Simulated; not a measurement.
# Ga3LaPd2, r2SCAN: a self-consistent calculation at fixed positions

Program: an electronic-structure code (development build), plane waves with its own PAW datasets. The cell matches entry 1527127 of the Crystallography Open Database, at 0.992 times its volume per atom.

## Input

Lengths are in Å, energies in eV and positions fractional. Keys for the starting density, mixing and convergence are left out.

```yaml
crystal:
  lattice:
    - [5.429145, 0.0, 0.0]
    - [-2.714573, 4.701779, 0.0]
    - [0.0, 0.0, 4.264254]
  atoms:
    - { symbol: Ga, position: [0.5, 0.0, 0.5] }
    - { symbol: Ga, position: [0.5, 0.5, 0.5] }
    - { symbol: Ga, position: [0.0, 0.5, 0.5] }
    - { symbol: La, position: [0.0, 0.0, 0.0] }
    - { symbol: Pd, position: [0.3333, 0.6667, 0.0] }
    - { symbol: Pd, position: [0.6666, 0.3333, 0.0] }
kpoints:
  mp_grid: { grid: [4, 4, 4], shift: [0.0, 0.0, 0.0] }
magnetization:
  spin_polarized: false
scf:
  occupations: { method: methfessel_paxton, width: 0.0571 }
  lower_state_search: "off"
hamiltonian:
  pseudopotentials: { kind: paw }
  xc: r2scan
basis:
  ecutwfc: 500
```

## Result

- Free energy: -31611.5190 eV per cell, -5268.5865 eV per atom (its zero depends on the PAW datasets)
- Energy extrapolated to zero smearing: -31611.5174 eV per cell
- Valence electrons: 86
- k-points at the start of the run: 21
- Spin: not polarised

Electrons near each atom are the smooth valence density's integral over a sphere (radii in Å: Ga 1.40, La 1.40, Pd 1.40). The spheres may overlap, only waves up to 11 Å⁻¹ are summed, and the values aren't ionic charges.

| Atom | Electrons |
|---|---|
| Ga 1 | 12.20 |
| Ga 2 | 12.20 |
| Ga 3 | 12.20 |
| La 4 | 8.13 |
| Pd 5 | 17.50 |
| Pd 6 | 17.50 |

Long-wave Fourier components of the smooth valence density, as its integral over the cell times exp(-iG·r), in electrons:

| h k l | d, Å | Re | Im |
|---|---|---|---|
| 0 1 0 | 4.702 | -19.0 | 0.00 |
| 1 0 0 | 4.702 | -19.0 | 0.00 |
| 1 -1 0 | 4.702 | -19.0 | 0.00 |
| 0 0 1 | 4.264 | 3.30 | 0.00 |
| 0 1 1 | 3.159 | 1.50 | 0.00 |
| 0 1 -1 | 3.159 | 1.50 | 0.00 |
| 1 0 1 | 3.159 | 1.50 | 0.00 |
| 1 0 -1 | 3.159 | 1.50 | 0.00 |
| 1 -1 1 | 3.159 | 1.50 | 0.00 |
| 1 -1 -1 | 3.159 | 1.50 | 0.00 |
| 1 -2 0 | 2.715 | 16.0 | 0.01 |
| 1 1 0 | 2.715 | 16.0 | 0.01 |
| 2 -1 0 | 2.715 | 16.0 | 0.01 |
| 0 2 0 | 2.351 | 16.6 | 0.00 |

This state isn't known to be the ground state.
